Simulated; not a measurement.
# Ti2N2H2, HSE06: a self-consistent calculation at fixed positions

Program: an electronic-structure code (development build), plane waves with its own PAW datasets. The cell is a known structure type with other elements put in, at an estimated volume. It was generated, and needn't be a real material.

## Input

Lengths are in Å, energies in eV and positions fractional. Keys for the starting density, mixing and convergence are left out.

```yaml
crystal:
  lattice:
    - [3.205738, 0.0, 0.0]
    - [0.0, 2.733898, 0.0]
    - [0.0, 0.0, 6.801683]
  atoms:
    - { symbol: Ti, position: [0.0, 0.5, 0.08], spin: 1.0 }
    - { symbol: Ti, position: [0.5, 0.0, 0.92], spin: 1.0 }
    - { symbol: "N", position: [0.0, 0.0, 0.95] }
    - { symbol: "N", position: [0.5, 0.5, 0.05] }
    - { symbol: H, position: [0.0, 0.0, 0.33] }
    - { symbol: H, position: [0.5, 0.5, 0.67] }
kpoints:
  mp_grid: { grid: [3, 4, 2], shift: [0, 0, 0] }
magnetization:
  spin_polarized: true
scf:
  occupations: { method: fermi_dirac }
hamiltonian:
  pseudopotentials: { kind: paw }
  xc: hse06
basis:
  ecutwfc: 420
```

## Result

The hybrid ran on the mesh above. Its free energy and density were then corrected to a 6×7×3 mesh, by adding the change that a PBE run showed between the two meshes.

- Free energy: -5785.6617 eV per cell, -964.2769 eV per atom (its zero depends on the PAW datasets)
- Valence electrons: 36
- k-points at the start of the run: 12
- Spin: collinear, with every site's spin moment under 0.01 μB

Electrons near each atom are the smooth valence density's integral over a sphere (radii in Å: Ti 1.40, N 1.02, H 0.66). The spheres may overlap, only waves up to 11 Å⁻¹ are summed, and the values aren't ionic charges.

| Atom | Electrons |
|---|---|
| Ti 1 | 15.54 |
| Ti 2 | 15.54 |
| N 3 | 6.40 |
| N 4 | 6.40 |
| H 5 | 0.58 |
| H 6 | 0.58 |

Long-wave Fourier components of the smooth valence density, as its integral over the cell times exp(-iG·r), in electrons:

| h k l | d, Å | Re | Im |
|---|---|---|---|
| 0 0 1 | 6.802 | 26.5 | 0.00 |
| 0 0 2 | 3.401 | 14.1 | 0.00 |
| 1 0 1 | 2.900 | 0.00 | -6.00 |
| 1 0 -1 | 2.900 | 0.00 | 6.00 |
| 0 1 1 | 2.537 | 0.00 | 6.76 |
| 0 1 -1 | 2.537 | 0.00 | -6.76 |
| 1 0 2 | 2.333 | 0.00 | -5.82 |
| 1 0 -2 | 2.333 | 0.00 | 5.82 |
| 0 0 3 | 2.267 | 5.16 | 0.00 |
| 0 1 2 | 2.131 | 0.00 | 12.6 |
| 0 1 -2 | 2.131 | 0.00 | -12.6 |
| 1 1 0 | 2.080 | -4.45 | 0.00 |
| 1 -1 0 | 2.080 | -4.45 | 0.00 |
| 1 1 1 | 1.989 | -4.53 | 0.00 |

This state isn't known to be the ground state. A hybrid can settle in a wrong state on a partly filled d or f shell, so these values are doubtful.
